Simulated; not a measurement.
# K3Au3Sb2, PBE: a self-consistent calculation at fixed positions

Program: an electronic-structure code (development build), plane waves with its own PAW datasets. The cell is strained, with displaced atoms. It was generated, and needn't be a real material.

## Input

Lengths are in Å, energies in eV and positions fractional. Keys for the starting density, mixing and convergence are left out.

```yaml
crystal:
  lattice:
    - [6.150502, 0.007251, -0.01228]
    - [-3.068972, 5.326958, 0.002431]
    - [-3.08737, 1.76828, 7.13901]
  atoms:
    - { symbol: K, position: [0.493207, 0.438895, 0.505164] }
    - { symbol: Au, position: [0.531934, 0.035054, 0.004977] }
    - { symbol: Au, position: [0.948256, 0.418313, 0.052255] }
    - { symbol: Au, position: [0.509371, 0.425837, 0.07237] }
    - { symbol: Sb, position: [0.271005, 0.770201, 0.737689] }
    - { symbol: Sb, position: [0.816101, 0.232503, 0.322882] }
    - { symbol: K, position: [0.056357, 0.871383, 0.230858] }
    - { symbol: K, position: [0.910036, 0.07244, 0.760159] }
kpoints:
  mp_grid: { grid: [4, 4, 3], shift: [0.5, 0.0, 0.0] }
magnetization:
  spin_polarized: false
scf:
  occupations: { method: fermi_dirac }
  lower_state_search: "off"
hamiltonian:
  pseudopotentials: { kind: paw }
  xc: pbe
basis:
  ecutwfc: 420
```

## Result

- Free energy: -57031.2580 eV per cell, -7128.9073 eV per atom (its zero depends on the PAW datasets)
- Energy extrapolated to zero smearing: -57031.2565 eV per cell
- Valence electrons: 114
- k-points at the start of the run: 24
- Spin: not polarised

Electrons near each atom are the smooth valence density's integral over a sphere (radii in Å: K 1.40, Au 1.40, Sb 1.40). The spheres may overlap, only waves up to 11 Å⁻¹ are summed, and the values aren't ionic charges.

| Atom | Electrons |
|---|---|
| K 1 | 7.83 |
| Au 2 | 17.98 |
| Au 3 | 18.15 |
| Au 4 | 17.89 |
| Sb 5 | 13.09 |
| Sb 6 | 13.56 |
| K 7 | 7.88 |
| K 8 | 7.88 |

Long-wave Fourier components of the smooth valence density, as its integral over the cell times exp(-iG·r), in electrons:

| h k l | d, Å | Re | Im |
|---|---|---|---|
| 0 0 1 | 7.134 | 36.0 | -12.1 |
| 0 1 0 | 5.174 | -5.02 | -19.1 |
| 1 0 0 | 5.170 | -7.62 | 9.28 |
| 1 -1 -1 | 5.168 | -9.36 | -3.29 |
| 1 0 -1 | 4.781 | -27.0 | 9.07 |
| 0 1 1 | 4.769 | -23.7 | 1.97 |
| 1 -1 0 | 4.760 | -26.9 | -1.84 |
| 0 1 -1 | 3.779 | 14.5 | -19.0 |
| 1 -1 -2 | 3.779 | 9.05 | -0.99 |
| 1 0 1 | 3.769 | 7.20 | 0.76 |
| 0 0 2 | 3.567 | 10.3 | -14.1 |
| 1 0 -2 | 3.345 | -20.8 | 2.62 |
| 0 1 2 | 3.335 | -17.0 | -2.66 |
| 1 -1 1 | 3.331 | -22.2 | -6.04 |

This state isn't known to be the ground state.
